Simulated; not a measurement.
# Sn2Zr2F12YBaCo2O5, a composed functional +U: a self-consistent calculation at fixed positions

Program: an electronic-structure code (development build), plane waves with its own PAW datasets. The cell is a stack of two films. It was generated, and needn't be a real material.

## Input

Lengths are in Å, energies in eV and positions fractional. Keys for the starting density, mixing and convergence are left out.

```yaml
crystal:
  lattice:
    - [7.673135, 0.192016, -0.088571]
    - [-0.142435, -5.255742, -0.118095]
    - [-0.109299, 0.196462, 8.939078]
  atoms:
    - { symbol: Sn, position: [0.681153, 0.181733, 0.550202] }
    - { symbol: Sn, position: [0.380957, 0.137703, 0.243275] }
    - { symbol: Zr, position: [0.197781, 0.653015, 0.550069] }
    - { symbol: Zr, position: [0.87091, 0.653824, 0.236866] }
    - { symbol: F, position: [0.390009, 0.361755, 0.506456] }
    - { symbol: F, position: [0.984905, 0.341912, 0.599838] }
    - { symbol: F, position: [0.672082, 0.943499, 0.298027] }
    - { symbol: F, position: [0.069405, 0.965998, 0.202597] }
    - { symbol: F, position: [0.7803, 0.813728, 0.043569] }
    - { symbol: F, position: [0.961142, 0.807241, 0.440698] }
    - { symbol: F, position: [0.658393, 0.472209, 0.130641] }
    - { symbol: F, position: [0.113065, 0.449347, 0.348712] }
    - { symbol: F, position: [0.350779, 0.816588, 0.418561] }
    - { symbol: F, position: [0.404689, 0.814043, 0.082929] }
    - { symbol: F, position: [0.716169, 0.463225, 0.392567] }
    - { symbol: F, position: [0.029177, 0.476002, 0.079295] }
    - { symbol: "Y", position: [0.595792, 0.903327, 0.902481] }
    - { symbol: Ba, position: [0.095855, 0.894885, 0.886497] }
    - { symbol: Co, position: [0.358087, 0.39282, 0.900916], spin: 3.0 }
    - { symbol: Co, position: [0.832827, 0.39248, 0.88214], spin: -3.0 }
    - { symbol: O, position: [0.107098, 0.431509, 0.9005] }
    - { symbol: O, position: [0.425799, 0.143891, 0.729652] }
    - { symbol: O, position: [0.765827, 0.139704, 0.718993] }
    - { symbol: O, position: [0.396626, 0.659953, 0.718527] }
    - { symbol: O, position: [0.776796, 0.628948, 0.728498] }
kpoints:
  mp_grid: { grid: [3, 4, 2], shift: [0.0, 0.5, 0.0] }
magnetization:
  spin_polarized: true
scf:
  occupations: { method: fermi_dirac, width: 0.0558 }
hamiltonian:
  pseudopotentials: { kind: paw }
  xc: { exchange: rpw86, correlation: lyp }
  hubbard:
    projectors: all-electron-ortho-atomic
    sites: [{ species: Co, l: d, u_eff: 2.18 }]
basis:
  ecutwfc: 420
```

## Result

- Free energy: -53447.8769 eV per cell, -2137.9151 eV per atom (its zero depends on the PAW datasets)
- Energy extrapolated to zero smearing: -53447.8516 eV per cell
- Valence electrons: 221
- k-points at the start of the run: 12
- Spin: collinear

Electrons near each atom are the smooth valence density's integral over a sphere (radii in Å: Sn 1.40, Zr 1.40, F 0.96, Y 1.40, Ba 1.40, Co 1.39, O 0.95). The spheres may overlap, only waves up to 11 Å⁻¹ are summed, and the values aren't ionic charges. The spin moments are the program's own, from other spheres that don't overlap.

| Atom | Electrons | Spin moment, μB |
|---|---|---|
| Sn 1 | 12.91 | 0.02 |
| Sn 2 | 11.89 | 0.01 |
| Zr 3 | 10.12 | 0.01 |
| Zr 4 | 10.11 | 0.02 |
| F 5 | 6.68 | 0.02 |
| F 6 | 6.68 | 0.01 |
| F 7 | 6.68 | 0.04 |
| F 8 | 6.69 | 0.00 |
| F 9 | 6.85 | 0.00 |
| F 10 | 6.75 | 0.00 |
| F 11 | 6.73 | -0.01 |
| F 12 | 6.72 | 0.00 |
| F 13 | 6.77 | 0.01 |
| F 14 | 6.72 | 0.01 |
| F 15 | 6.74 | 0.03 |
| F 16 | 6.75 | 0.07 |
| Y 17 | 9.01 | 0.00 |
| Ba 18 | 7.39 | 0.00 |
| Co 19 | 16.37 | 1.93 |
| Co 20 | 16.48 | -2.13 |
| O 21 | 5.65 | 0.32 |
| O 22 | 5.51 | -0.04 |
| O 23 | 5.95 | 0.00 |
| O 24 | 5.58 | -0.02 |
| O 25 | 5.52 | -0.19 |

Long-wave Fourier components of the smooth valence density, as its integral over the cell times exp(-iG·r), in electrons:

| h k l | d, Å | Re | Im |
|---|---|---|---|
| 0 0 1 | 8.930 | 8.55 | 4.22 |
| 1 0 0 | 7.663 | -1.50 | 9.58 |
| 1 0 -1 | 5.890 | 3.44 | 8.76 |
| 1 0 1 | 5.744 | -1.32 | -2.18 |
| 0 1 0 | 5.247 | -25.6 | -4.94 |
| 0 1 -1 | 4.616 | -26.9 | 17.1 |
| 0 0 2 | 4.465 | 3.53 | 20.9 |
| 1 -1 0 | 4.440 | -22.5 | -9.68 |
| 0 1 1 | 4.437 | 12.7 | -11.3 |
| 1 1 0 | 4.226 | -17.6 | 12.5 |
| 1 -1 1 | 4.014 | -5.05 | -9.59 |
| 1 -1 -1 | 3.939 | 36.9 | 13.1 |
| 1 0 -2 | 3.902 | -1.60 | -7.20 |
| 1 1 -1 | 3.897 | -15.1 | -33.1 |

This state isn't known to be the ground state.
